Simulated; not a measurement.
# YGe2Rh2, r2SCAN: a self-consistent calculation at fixed positions

Program: an electronic-structure code (development build), plane waves with its own PAW datasets. The cell is strained, with displaced atoms. It was generated, and needn't be a real material.

## Input

Lengths are in Å, energies in eV and positions fractional. Keys for the starting density, mixing and convergence are left out.

```yaml
crystal:
  lattice:
    - [0.082237, 4.146318, -0.020538]
    - [4.100406, 0.082237, 0.013962]
    - [2.073955, 2.139824, -5.026205]
  atoms:
    - { symbol: "Y", position: [0.99848, 0.990431, 0.009122] }
    - { symbol: Ge, position: [0.375834, 0.380536, 0.240197] }
    - { symbol: Ge, position: [0.626968, 0.603458, 0.762841] }
    - { symbol: Rh, position: [0.754896, 0.243347, 0.500737] }
    - { symbol: Rh, position: [0.247987, 0.734887, 0.502326] }
kpoints:
  mp_grid: { grid: [5, 5, 4], shift: [0.0, 0.5, 0.5] }
magnetization:
  spin_polarized: false
scf:
  occupations: { method: fermi_dirac }
  lower_state_search: "off"
hamiltonian:
  pseudopotentials: { kind: paw }
  xc: r2scan
basis:
  ecutwfc: 500
```

## Result

- Free energy: -25300.7853 eV per cell, -5060.1571 eV per atom (its zero depends on the PAW datasets)
- Energy extrapolated to zero smearing: -25300.7470 eV per cell
- Valence electrons: 73
- k-points at the start of the run: 50
- Spin: not polarised

Electrons near each atom are the smooth valence density's integral over a sphere (radii in Å: Y 1.40, Ge 1.40, Rh 1.40). The spheres may overlap, only waves up to 11 Å⁻¹ are summed, and the values aren't ionic charges.

| Atom | Electrons |
|---|---|
| Y 1 | 8.83 |
| Ge 2 | 13.51 |
| Ge 3 | 13.49 |
| Rh 4 | 16.56 |
| Rh 5 | 16.56 |

Long-wave Fourier components of the smooth valence density, as its integral over the cell times exp(-iG·r), in electrons:

| h k l | d, Å | Re | Im |
|---|---|---|---|
| 0 0 1 | 5.023 | -18.9 | -0.21 |
| 1 0 1 | 3.845 | -10.4 | -0.01 |
| 1 0 0 | 3.817 | -8.22 | 0.19 |
| 0 1 0 | 3.804 | -10.8 | -0.49 |
| 0 1 1 | 3.785 | -8.04 | -0.57 |
| 1 1 1 | 2.974 | 3.08 | -0.39 |
| 1 -1 0 | 2.857 | 3.03 | 0.24 |
| 1 0 2 | 2.618 | 15.2 | -0.76 |
| 0 1 -1 | 2.602 | 15.3 | 1.18 |
| 1 0 -1 | 2.591 | 15.4 | 0.30 |
| 0 1 2 | 2.584 | 15.7 | 0.11 |
| 1 1 2 | 2.561 | 23.7 | 0.57 |
| 1 1 0 | 2.556 | 24.0 | 1.44 |
| 0 0 2 | 2.511 | 4.79 | -0.49 |

This state isn't known to be the ground state.
